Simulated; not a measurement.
# Ir6Cu6Ca3, RPBE: a self-consistent calculation at fixed positions

Program: an electronic-structure code (development build), plane waves with its own PAW datasets. The cell is a known structure type with other elements put in, at an estimated volume. It was generated, and needn't be a real material.

## Input

Lengths are in Å, energies in eV and positions fractional. Keys for the starting density, mixing and convergence are left out.

```yaml
crystal:
  lattice:
    - [6.407233, 0.0, 0.0]
    - [-3.203616, 5.548828, 0.0]
    - [0.0, 0.0, 6.815318]
  atoms:
    - { symbol: Ir, position: [0.135, 0.0, 0.1667] }
    - { symbol: Ir, position: [0.0, 0.135, 0.83337] }
    - { symbol: Ir, position: [0.865, 0.865, 0.50003] }
    - { symbol: Ir, position: [0.5198, 0.0, 0.6667] }
    - { symbol: Ir, position: [0.0, 0.5198, 0.33337] }
    - { symbol: Ir, position: [0.4802, 0.4802, 3.0e-05] }
    - { symbol: Cu, position: [0.2279, 0.8875, 0.4581] }
    - { symbol: Cu, position: [0.1125, 0.3404, 0.12477] }
    - { symbol: Cu, position: [0.6596, 0.7721, 0.79143] }
    - { symbol: Cu, position: [0.8875, 0.2279, 0.5419] }
    - { symbol: Cu, position: [0.3404, 0.1125, 0.87523] }
    - { symbol: Cu, position: [0.7721, 0.6596, 0.20857] }
    - { symbol: Ca, position: [0.6034, 0.0, 0.1667] }
    - { symbol: Ca, position: [0.0, 0.6034, 0.83337] }
    - { symbol: Ca, position: [0.3966, 0.3966, 0.50003] }
kpoints:
  mp_grid: { grid: [3, 3, 3], shift: [0.0, 0.0, 0.0] }
magnetization:
  spin_polarized: false
scf:
  occupations: { method: fermi_dirac }
  lower_state_search: "off"
hamiltonian:
  pseudopotentials: { kind: paw }
  xc: rpbe
basis:
  ecutwfc: 420
```

## Result

- Free energy: -116926.7379 eV per cell, -7795.1159 eV per atom (its zero depends on the PAW datasets)
- Energy extrapolated to zero smearing: -116926.5324 eV per cell
- Valence electrons: 246
- k-points at the start of the run: 8
- Spin: not polarised

Electrons near each atom are the smooth valence density's integral over a sphere (radii in Å: Ir 1.40, Cu 1.40, Ca 1.40). The spheres may overlap, only waves up to 11 Å⁻¹ are summed, and the values aren't ionic charges.

| Atom | Electrons |
|---|---|
| Ir 1 | 16.35 |
| Ir 2 | 16.35 |
| Ir 3 | 16.35 |
| Ir 4 | 16.47 |
| Ir 5 | 16.47 |
| Ir 6 | 16.47 |
| Cu 7 | 19.84 |
| Cu 8 | 19.84 |
| Cu 9 | 19.84 |
| Cu 10 | 19.84 |
| Cu 11 | 19.84 |
| Cu 12 | 19.84 |
| Ca 13 | 8.49 |
| Ca 14 | 8.49 |
| Ca 15 | 8.50 |

Long-wave Fourier components of the smooth valence density, as its integral over the cell times exp(-iG·r), in electrons:

| h k l | d, Å | Re | Im |
|---|---|---|---|
| 0 1 0 | 5.549 | 27.0 | 0.00 |
| 1 0 0 | 5.549 | 27.0 | 0.00 |
| 1 -1 0 | 5.549 | 27.0 | 0.00 |
| 0 1 1 | 4.303 | -9.19 | 15.9 |
| 0 1 -1 | 4.303 | -26.1 | -45.3 |
| 1 0 1 | 4.303 | -26.1 | -45.3 |
| 1 0 -1 | 4.303 | -9.19 | 15.9 |
| 1 -1 1 | 4.303 | 18.4 | 0.00 |
| 1 -1 -1 | 4.303 | 52.3 | 0.00 |
| 1 1 0 | 3.204 | -39.3 | -28.4 |
| 1 -2 0 | 3.204 | -39.3 | -28.4 |
| 2 -1 0 | 3.204 | -39.3 | 28.4 |
| 0 1 2 | 2.904 | -13.2 | -22.9 |
| 0 1 -2 | 2.904 | 13.1 | -22.8 |

This state isn't known to be the ground state.
